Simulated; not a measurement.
# SnO6Ba2Re, r2SCAN with spin-orbit coupling: a self-consistent calculation at fixed positions

Program: an electronic-structure code (development build), plane waves with its own PAW datasets. The cell is a crystal's, with a point defect. It was generated, and needn't be a real material.

## Input

Lengths are in Å, energies in eV and positions fractional. Keys for the starting density, mixing and convergence are left out.

```yaml
crystal:
  lattice:
    - [0.056351, 4.05595, 4.070566]
    - [4.178664, -0.034763, 4.16168]
    - [4.141024, 4.109424, 0.002877]
  atoms:
    - { symbol: Sn, position: [0.50681, 0.480753, 0.523669] }
    - { symbol: O, position: [0.70595, 0.263901, 0.287113] }
    - { symbol: O, position: [0.246943, 0.726952, 0.258293] }
    - { symbol: O, position: [0.23171, 0.78039, 0.7433] }
    - { symbol: O, position: [0.73634, 0.319148, 0.750632] }
    - { symbol: O, position: [0.251142, 0.214481, 0.755827] }
    - { symbol: O, position: [0.715734, 0.759414, 0.292673] }
    - { symbol: Ba, position: [0.218779, 0.270069, 0.28751] }
    - { symbol: Ba, position: [0.716376, 0.725791, 0.768989] }
    - { symbol: Re, position: [0.986986, 0.013682, 0.020652] }
kpoints:
  mp_grid: { grid: [4, 4, 4], shift: [0.5, 0.0, 0.0] }
magnetization:
  noncollinear: true
  spin_orbit: true
scf:
  occupations: { method: gaussian, width: 0.0403 }
hamiltonian:
  pseudopotentials: { kind: paw_fr }
  xc: r2scan
basis:
  ecutwfc: 500
```

## Result

- Free energy: -32203.1667 eV per cell, -3220.3167 eV per atom (its zero depends on the PAW datasets)
- Energy extrapolated to zero smearing: -32203.1637 eV per cell
- Valence electrons: 85
- k-points at the start of the run: 32
- Spin: spinor wavefunctions, with every site's spin moment under 0.01 μB

Electrons near each atom are the smooth valence density's integral over a sphere (radii in Å: Sn 1.40, O 0.95, Ba 1.40, Re 1.40). The spheres may overlap, only waves up to 11 Å⁻¹ are summed, and the values aren't ionic charges.

| Atom | Electrons |
|---|---|
| Sn 1 | 12.97 |
| O 2 | 5.81 |
| O 3 | 5.72 |
| O 4 | 5.70 |
| O 5 | 5.83 |
| O 6 | 5.78 |
| O 7 | 5.74 |
| Ba 8 | 7.41 |
| Ba 9 | 7.47 |
| Re 10 | 13.73 |

Long-wave Fourier components of the smooth valence density, as its integral over the cell times exp(-iG·r), in electrons:

| h k l | d, Å | Re | Im |
|---|---|---|---|
| 0 1 0 | 4.815 | -2.04 | -1.66 |
| 1 1 1 | 4.761 | 7.15 | -0.87 |
| 0 0 1 | 4.757 | -3.05 | 0.56 |
| 1 0 0 | 4.675 | -1.92 | 1.07 |
| 0 1 1 | 4.131 | 19.6 | -0.79 |
| 1 1 0 | 4.113 | 20.1 | -3.88 |
| 1 0 1 | 4.099 | 19.8 | -2.38 |
| 1 2 1 | 2.949 | 12.0 | -2.48 |
| 0 1 -1 | 2.935 | 13.6 | 2.24 |
| 1 1 2 | 2.917 | 12.6 | -3.18 |
| 1 -1 0 | 2.903 | 13.6 | -3.18 |
| 1 0 -1 | 2.882 | 13.5 | 0.84 |
| 2 1 1 | 2.873 | 12.7 | 0.94 |
| 1 2 0 | 2.510 | -2.79 | -1.28 |

A later search on this cell and these settings reached a state 95 meV per atom lower, so the state above isn't the ground state.
